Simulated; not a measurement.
# BCa3F, r2SCAN: a self-consistent calculation at fixed positions

Program: an electronic-structure code (development build), plane waves with its own PAW datasets. The cell is a known structure type with other elements put in, at an estimated volume. It was generated, and needn't be a real material.

## Input

Lengths are in Å, energies in eV and positions fractional. Keys for the starting density, mixing and convergence are left out.

```yaml
crystal:
  lattice:
    - [4.551316, 0.0, 0.0]
    - [0.0, 4.551316, 0.0]
    - [0.0, 0.0, 4.551316]
  atoms:
    - { symbol: B, position: [0.5, 0.5, 0.5] }
    - { symbol: Ca, position: [0.5, 0.0, 0.0] }
    - { symbol: Ca, position: [0.0, 0.5, 0.0] }
    - { symbol: Ca, position: [0.0, 0.0, 0.5] }
    - { symbol: F, position: [0.0, 0.0, 0.0] }
kpoints:
  mp_grid: { grid: [4, 4, 4], shift: [0.5, 0.5, 0.5] }
magnetization:
  spin_polarized: false
scf:
  occupations: { method: gaussian, width: 0.1708 }
  lower_state_search: "off"
hamiltonian:
  pseudopotentials: { kind: paw }
  xc: r2scan
basis:
  ecutwfc: 500
```

## Result

- Free energy: -6432.0142 eV per cell, -1286.4028 eV per atom (its zero depends on the PAW datasets)
- Energy extrapolated to zero smearing: -6432.0142 eV per cell
- Valence electrons: 40
- k-points at the start of the run: 4
- Spin: not polarised

Electrons near each atom are the smooth valence density's integral over a sphere (radii in Å: B 1.15, Ca 1.40, F 0.96). The spheres may overlap, only waves up to 11 Å⁻¹ are summed, and the values aren't ionic charges.

| Atom | Electrons |
|---|---|
| B 1 | 2.20 |
| Ca 2 | 8.59 |
| Ca 3 | 8.59 |
| Ca 4 | 8.59 |
| F 5 | 6.83 |

Long-wave Fourier components of the smooth valence density, as its integral over the cell times exp(-iG·r), in electrons:

| h k l | d, Å | Re | Im |
|---|---|---|---|
| 0 0 1 | 4.551 | 11.1 | 0.00 |
| 0 1 0 | 4.551 | 11.1 | 0.00 |
| 1 0 0 | 4.551 | 11.1 | 0.00 |
| 0 1 1 | 3.218 | 1.11 | 0.00 |
| 0 1 -1 | 3.218 | 1.11 | 0.00 |
| 1 0 1 | 3.218 | 1.11 | 0.00 |
| 1 0 -1 | 3.218 | 1.11 | 0.00 |
| 1 1 0 | 3.218 | 1.11 | 0.00 |
| 1 -1 0 | 3.218 | 1.11 | 0.00 |
| 1 1 1 | 2.628 | -10.7 | 0.00 |
| 1 1 -1 | 2.628 | -10.7 | 0.00 |
| 1 -1 1 | 2.628 | -10.7 | 0.00 |
| 1 -1 -1 | 2.628 | -10.7 | 0.00 |
| 0 0 2 | 2.276 | 18.0 | 0.00 |

This state isn't known to be the ground state.
